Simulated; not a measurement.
# Rh3LaB, PBE0: a self-consistent calculation at fixed positions

Program: an electronic-structure code (development build), plane waves with its own PAW datasets. The cell is strained, with displaced atoms. It was generated, and needn't be a real material.

## Input

Lengths are in Å, energies in eV and positions fractional. Keys for the starting density, mixing and convergence are left out.

```yaml
crystal:
  lattice:
    - [4.252699, 0.014523, -0.018816]
    - [0.014523, 4.191951, -0.028974]
    - [-0.018816, -0.028974, 4.278035]
  atoms:
    - { symbol: Rh, position: [0.000185, 0.526939, 0.457701] }
    - { symbol: Rh, position: [0.453989, 0.021446, 0.520733] }
    - { symbol: Rh, position: [0.473453, 0.546478, 0.97006] }
    - { symbol: La, position: [0.013522, 0.028969, 0.945964] }
    - { symbol: B, position: [0.571552, 0.501392, 0.537956] }
kpoints:
  mp_grid: { grid: [3, 3, 3], shift: [0, 0, 0] }
magnetization:
  spin_polarized: false
scf:
  occupations: { method: fermi_dirac }
hamiltonian:
  pseudopotentials: { kind: paw }
  xc: pbe0
basis:
  ecutwfc: 420
```

## Result

The hybrid ran on the mesh above. Its free energy and density were then corrected to a 4×4×4 mesh, by adding the change that a PBE run showed between the two meshes.

- Free energy: -25625.2898 eV per cell, -5125.0580 eV per atom (its zero depends on the PAW datasets)
- Valence electrons: 65
- k-points at the start of the run: 14
- Spin: not polarised

Electrons near each atom are the smooth valence density's integral over a sphere (radii in Å: Rh 1.40, La 1.40, B 1.15). The spheres may overlap, only waves up to 11 Å⁻¹ are summed, and the values aren't ionic charges.

| Atom | Electrons |
|---|---|
| Rh 1 | 16.62 |
| Rh 2 | 16.57 |
| Rh 3 | 16.60 |
| La 4 | 8.41 |
| B 5 | 3.55 |

Long-wave Fourier components of the smooth valence density, as its integral over the cell times exp(-iG·r), in electrons:

| h k l | d, Å | Re | Im |
|---|---|---|---|
| 0 0 1 | 4.278 | -8.98 | 3.42 |
| 1 0 0 | 4.253 | -8.08 | -5.71 |
| 0 1 0 | 4.192 | -8.46 | 3.16 |
| 1 0 -1 | 3.029 | -6.44 | 5.53 |
| 0 1 -1 | 3.014 | -5.79 | -1.13 |
| 1 0 1 | 3.003 | -4.98 | -4.83 |
| 1 1 0 | 2.995 | -5.56 | -2.87 |
| 1 -1 0 | 2.975 | -5.62 | -1.74 |
| 0 1 1 | 2.974 | -5.17 | 5.20 |
| 1 1 -1 | 2.472 | 26.3 | -5.29 |
| 1 -1 1 | 2.446 | 25.0 | 13.3 |
| 1 -1 -1 | 2.438 | 26.1 | 5.68 |
| 1 1 1 | 2.436 | 28.0 | 2.43 |
| 0 0 2 | 2.139 | 22.2 | 5.36 |

This state isn't known to be the ground state.
